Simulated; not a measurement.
# Sn8Ru2Li2, r2SCAN: a self-consistent calculation at fixed positions

Program: an electronic-structure code (development build), plane waves with its own PAW datasets. The cell is strained, with displaced atoms. It was generated, and needn't be a real material.

## Input

Lengths are in Å, energies in eV and positions fractional. Keys for the starting density, mixing and convergence are left out.

```yaml
crystal:
  lattice:
    - [-0.117853, 6.724682, 0.060608]
    - [6.478423, -0.117853, 0.217473]
    - [2.996984, 3.25233, -5.51024]
  atoms:
    - { symbol: Sn, position: [0.695646, 0.530891, 0.27962] }
    - { symbol: Sn, position: [0.526135, 0.029257, 0.254844] }
    - { symbol: Sn, position: [0.010431, 0.184126, 0.283525] }
    - { symbol: Sn, position: [0.207789, 0.705577, 0.253027] }
    - { symbol: Sn, position: [0.793733, 0.273888, 0.746556] }
    - { symbol: Sn, position: [0.9659, 0.786749, 0.725348] }
    - { symbol: Sn, position: [0.462352, 0.971375, 0.735565] }
    - { symbol: Sn, position: [0.306122, 0.490093, 0.721759] }
    - { symbol: Ru, position: [0.256138, 0.233326, 0.50483] }
    - { symbol: Ru, position: [0.735393, 0.748392, 0.510866] }
    - { symbol: Li, position: [0.989439, 0.968066, 0.018446] }
    - { symbol: Li, position: [0.498018, 0.484997, 0.008326] }
kpoints:
  mp_grid: { grid: [3, 3, 3], shift: [0.5, 0.5, 0.0] }
magnetization:
  spin_polarized: false
scf:
  occupations: { method: fermi_dirac, width: 0.0879 }
  lower_state_search: "off"
hamiltonian:
  pseudopotentials: { kind: paw }
  xc: r2scan
basis:
  ecutwfc: 500
```

## Result

- Free energy: -60502.6870 eV per cell, -5041.8906 eV per atom (its zero depends on the PAW datasets)
- Energy extrapolated to zero smearing: -60502.6196 eV per cell
- Valence electrons: 150
- k-points at the start of the run: 14
- Spin: not polarised

Electrons near each atom are the smooth valence density's integral over a sphere (radii in Å: Sn 1.40, Ru 1.40, Li 1.40). The spheres may overlap, only waves up to 11 Å⁻¹ are summed, and the values aren't ionic charges.

| Atom | Electrons |
|---|---|
| Sn 1 | 12.32 |
| Sn 2 | 12.32 |
| Sn 3 | 12.28 |
| Sn 4 | 12.26 |
| Sn 5 | 12.26 |
| Sn 6 | 12.31 |
| Sn 7 | 12.33 |
| Sn 8 | 12.30 |
| Ru 9 | 15.18 |
| Ru 10 | 15.29 |
| Li 11 | 2.91 |
| Li 12 | 2.88 |

Long-wave Fourier components of the smooth valence density, as the integral over the cell of the density times exp(-iG·r), in electrons:

| h k l | d, Å | Re | Im |
|---|---|---|---|
| 1 0 0 | 5.824 | -3.36 | 1.00 |
| 0 1 0 | 5.777 | 3.55 | 2.19 |
| 1 0 1 | 5.723 | 0.32 | -0.14 |
| 0 0 1 | 5.639 | -33.0 | 1.04 |
| 0 1 1 | 5.455 | -0.57 | -0.51 |
| 1 -1 0 | 4.747 | 6.60 | -0.20 |
| 1 1 1 | 4.576 | 6.29 | 1.21 |
| 1 -1 1 | 3.695 | -20.8 | -0.53 |
| 1 1 0 | 3.663 | -12.0 | -0.45 |
| 1 -1 -1 | 3.571 | -19.1 | 0.17 |
| 1 1 2 | 3.453 | -12.4 | 1.01 |
| 2 0 1 | 3.360 | -8.08 | -1.50 |
| 0 1 -1 | 3.348 | 0.59 | 0.89 |
| 1 0 -1 | 3.309 | 0.22 | 0.18 |

This state isn't known to be the ground state.
